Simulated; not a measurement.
# I6Cs2Te, r2SCAN: a self-consistent calculation at fixed positions

Program: an electronic-structure code (development build), plane waves with its own PAW datasets. The cell matches entry 1534979 of the Crystallography Open Database, at 1.008 times its volume per atom.

## Input

Lengths are in Å, energies in eV and positions fractional. Keys for the starting density, mixing and convergence are left out.

```yaml
crystal:
  lattice:
    - [0.0, 5.86535, 5.86535]
    - [5.86535, 0.0, 5.86535]
    - [5.86535, 5.86535, 0.0]
  atoms:
    - { symbol: I, position: [0.75, 0.25, 0.25] }
    - { symbol: I, position: [0.25, 0.75, 0.25] }
    - { symbol: I, position: [0.25, 0.75, 0.75] }
    - { symbol: I, position: [0.75, 0.25, 0.75] }
    - { symbol: I, position: [0.25, 0.25, 0.75] }
    - { symbol: I, position: [0.75, 0.75, 0.25] }
    - { symbol: Cs, position: [0.25, 0.25, 0.25] }
    - { symbol: Cs, position: [0.75, 0.75, 0.75] }
    - { symbol: Te, position: [0.0, 0.0, 0.0] }
kpoints:
  mp_grid: { grid: [3, 3, 3], shift: [0.0, 0.0, 0.0] }
magnetization:
  spin_polarized: false
scf:
  occupations: { method: fermi_dirac }
  lower_state_search: "off"
hamiltonian:
  pseudopotentials: { kind: paw }
  xc: r2scan
basis:
  ecutwfc: 500
```

## Result

- Free energy: -63543.3401 eV per cell, -7060.3711 eV per atom (its zero depends on the PAW datasets)
- Energy extrapolated to zero smearing: -63543.3400 eV per cell
- Valence electrons: 136
- k-points at the start of the run: 4
- Spin: not polarised

Electrons near each atom are the smooth valence density's integral over a sphere (radii in Å: I 1.40, Cs 1.40, Te 1.40). The spheres may overlap, only waves up to 11 Å⁻¹ are summed, and the values aren't ionic charges.

| Atom | Electrons |
|---|---|
| I 1 | 15.08 |
| I 2 | 15.08 |
| I 3 | 15.08 |
| I 4 | 15.08 |
| I 5 | 15.08 |
| I 6 | 15.08 |
| Cs 7 | 6.67 |
| Cs 8 | 6.67 |
| Te 9 | 13.81 |

Long-wave Fourier components of the smooth valence density, as its integral over the cell times exp(-iG·r), in electrons:

| h k l | d, Å | Re | Im |
|---|---|---|---|
| 0 1 0 | 6.773 | 14.0 | 0.00 |
| 1 0 0 | 6.773 | 14.0 | 0.00 |
| 1 1 1 | 6.773 | 14.0 | 0.00 |
| 0 0 1 | 6.773 | 14.0 | 0.00 |
| 0 1 1 | 5.865 | 29.6 | 0.00 |
| 1 0 1 | 5.865 | 29.6 | 0.00 |
| 1 1 0 | 5.865 | 29.6 | 0.00 |
| 1 1 2 | 4.147 | -4.35 | 0.00 |
| 1 2 1 | 4.147 | -4.35 | 0.00 |
| 1 -1 0 | 4.147 | -4.35 | 0.00 |
| 2 1 1 | 4.147 | -4.35 | 0.00 |
| 0 1 -1 | 4.147 | -4.35 | 0.00 |
| 1 0 -1 | 4.147 | -4.35 | 0.00 |
| 0 1 2 | 3.537 | 10.5 | 0.00 |

This state isn't known to be the ground state.
